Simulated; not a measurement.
# W2Eu2O8, r2SCAN: a self-consistent calculation at fixed positions

Program: an electronic-structure code (development build), plane waves with its own PAW datasets. The cell matches entry 1561850 of the Crystallography Open Database, at 1.032 times its volume per atom.

## Input

Lengths are in Å, energies in eV and positions fractional. Keys for the starting density, mixing and convergence are left out.

```yaml
crystal:
  lattice:
    - [-2.73620472, 2.73620472, 6.03860091]
    - [2.73620472, -2.73620472, 6.03860091]
    - [2.73620472, 2.73620472, -6.03860091]
  atoms:
    - { symbol: W, position: [0.375, 0.125, 0.25] }
    - { symbol: W, position: [0.625, 0.875, 0.75] }
    - { symbol: Eu, position: [0.875, 0.625, 0.25] }
    - { symbol: Eu, position: [0.125, 0.375, 0.75] }
    - { symbol: O, position: [0.2206, 0.346, 0.1532] }
    - { symbol: O, position: [0.846, 0.1928, 0.1254] }
    - { symbol: O, position: [0.6928, 0.0674, 0.3468] }
    - { symbol: O, position: [0.5674, 0.7206, 0.3746] }
    - { symbol: O, position: [0.7794, 0.654, 0.8468] }
    - { symbol: O, position: [0.154, 0.8072, 0.8746] }
    - { symbol: O, position: [0.3072, 0.9326, 0.6532] }
    - { symbol: O, position: [0.4326, 0.2794, 0.6254] }
kpoints:
  mp_grid: { grid: [4, 4, 5], shift: [0.0, 0.0, 0.0] }
magnetization:
  spin_polarized: false
scf:
  occupations: { method: fermi_dirac }
  lower_state_search: standard
hamiltonian:
  pseudopotentials: { kind: paw }
  xc: r2scan
basis:
  ecutwfc: 500
```

## Result

- Free energy: -42901.7246 eV per cell, -3575.1437 eV per atom (its zero depends on the PAW datasets)
- Energy extrapolated to zero smearing: -42901.5399 eV per cell
- Valence electrons: 110
- k-points at the start of the run: 42
- Spin: not polarised

Electrons near each atom are the smooth valence density's integral over a sphere (radii in Å: W 1.40, Eu 1.40, O 0.95). The spheres may overlap, only waves up to 11 Å⁻¹ are summed, and the values aren't ionic charges.

| Atom | Electrons |
|---|---|
| W 1 | 13.90 |
| W 2 | 13.90 |
| Eu 3 | 14.66 |
| Eu 4 | 14.66 |
| O 5 | 5.79 |
| O 6 | 5.79 |
| O 7 | 5.79 |
| O 8 | 5.79 |
| O 9 | 5.79 |
| O 10 | 5.79 |
| O 11 | 5.79 |
| O 12 | 5.79 |

Long-wave Fourier components of the smooth valence density, as its integral over the cell times exp(-iG·r), in electrons:

| h k l | d, Å | Re | Im |
|---|---|---|---|
| 0 1 0 | 4.985 | 1.71 | 0.00 |
| 0 1 -1 | 4.985 | 1.72 | 0.00 |
| 1 0 0 | 4.985 | -1.72 | 0.00 |
| 1 0 -1 | 4.985 | 1.69 | 0.00 |
| 0 2 -1 | 3.258 | 37.4 | 0.00 |
| 1 1 0 | 3.258 | -37.4 | 0.00 |
| 1 1 -2 | 3.258 | 37.4 | 0.00 |
| 2 0 -1 | 3.258 | -37.4 | 0.00 |
| 1 2 -2 | 3.243 | 4.00 | 0.00 |
| 1 2 -1 | 3.243 | -4.01 | 0.00 |
| 2 1 -2 | 3.243 | -4.02 | 0.00 |
| 2 1 -1 | 3.243 | -4.00 | 0.00 |
| 2 2 -2 | 3.019 | -17.1 | 0.00 |
| 1 -1 1 | 2.736 | -11.1 | 0.00 |

This state isn't known to be the ground state.
